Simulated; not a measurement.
# F6SnFe, PBE with spin-orbit coupling: a self-consistent calculation at fixed positions

Program: an electronic-structure code (development build), plane waves with its own PAW datasets. The cell is a known structure type with other elements put in, at an estimated volume. It was generated, and needn't be a real material.

## Input

Lengths are in Å, energies in eV and positions fractional. Keys for the starting density, mixing and convergence are left out.

```yaml
crystal:
  lattice:
    - [3.041925, 1.523456, 4.31823]
    - [-2.290317, 4.628013, 0.0]
    - [-2.524379, 1.523456, 4.31823]
  atoms:
    - { symbol: F, position: [0.748, 0.247, 0.123] }
    - { symbol: F, position: [0.252, 0.753, 0.877] }
    - { symbol: F, position: [0.737, 0.61, 0.529] }
    - { symbol: F, position: [0.263, 0.39, 0.471] }
    - { symbol: Sn, position: [0.5, 0.5, 0.0] }
    - { symbol: Fe, position: [0.0, 0.0, 0.0], spin: 4, spin_axis: [-0.48278, 0.29136, 0.82585] }
    - { symbol: F, position: [0.25, 0.133, 0.114] }
    - { symbol: F, position: [0.75, 0.867, 0.886] }
kpoints:
  mp_grid: { grid: [4, 4, 5], shift: [0.5, 0.0, 0.0] }
magnetization:
  noncollinear: true
  spin_orbit: true
scf:
  occupations: { method: fermi_dirac }
hamiltonian:
  pseudopotentials: { kind: paw_fr }
  xc: pbe
basis:
  ecutwfc: 420
```

## Result

- Free energy: -15358.5477 eV per cell, -1919.8185 eV per atom (its zero depends on the PAW datasets)
- Energy extrapolated to zero smearing: -15358.4919 eV per cell
- Valence electrons: 72
- k-points at the start of the run: 40
- Spin: spinor wavefunctions
- Total spin moment of the cell: about (2.8, 1.1, 2.6) μB

Electrons near each atom are the smooth valence density's integral over a sphere (radii in Å: F 0.96, Sn 1.40, Fe 1.40). The spheres may overlap, only waves up to 11 Å⁻¹ are summed, and the values aren't ionic charges. The spin moments are the program's own, under a smooth weight round each atom that overlaps its neighbours', so an atom can show some of a neighbour's spin and they needn't add up to the total.

| Atom | Electrons | Spin moment (x, y, z), μB |
|---|---|---|
| F 1 | 6.75 | 0.14, 0.06, 0.12 |
| F 2 | 6.75 | 0.14, 0.06, 0.12 |
| F 3 | 6.74 | 0.06, 0.03, 0.06 |
| F 4 | 6.74 | 0.06, 0.03, 0.06 |
| Sn 5 | 12.86 | 0.01, 0.01, 0.01 |
| Fe 6 | 15.54 | 2.46, 1.00, 2.26 |
| F 7 | 6.75 | 0.14, 0.06, 0.13 |
| F 8 | 6.75 | 0.14, 0.06, 0.13 |

Long-wave Fourier components of the smooth valence density, as its integral over the cell times exp(-iG·r), in electrons:

| h k l | d, Å | Re | Im |
|---|---|---|---|
| 1 0 0 | 4.683 | 1.74 | 0.00 |
| 0 1 0 | 4.364 | 1.95 | 0.00 |
| 1 0 1 | 4.318 | 2.16 | 0.00 |
| 0 1 1 | 4.259 | 2.73 | 0.00 |
| 0 0 1 | 3.919 | 28.0 | 0.00 |
| 1 1 1 | 3.758 | 27.1 | 0.00 |
| 1 -1 0 | 3.755 | 27.0 | 0.00 |
| 1 1 0 | 2.825 | 15.2 | 0.00 |
| 1 -1 -1 | 2.767 | 12.6 | 0.00 |
| 2 0 1 | 2.739 | 13.1 | 0.00 |
| 1 -1 1 | 2.659 | 6.10 | 0.00 |
| 1 1 2 | 2.612 | 2.08 | 0.00 |
| 0 2 1 | 2.581 | 2.64 | 0.00 |
| 1 0 -1 | 2.441 | 5.32 | 0.00 |

This state isn't known to be the ground state.
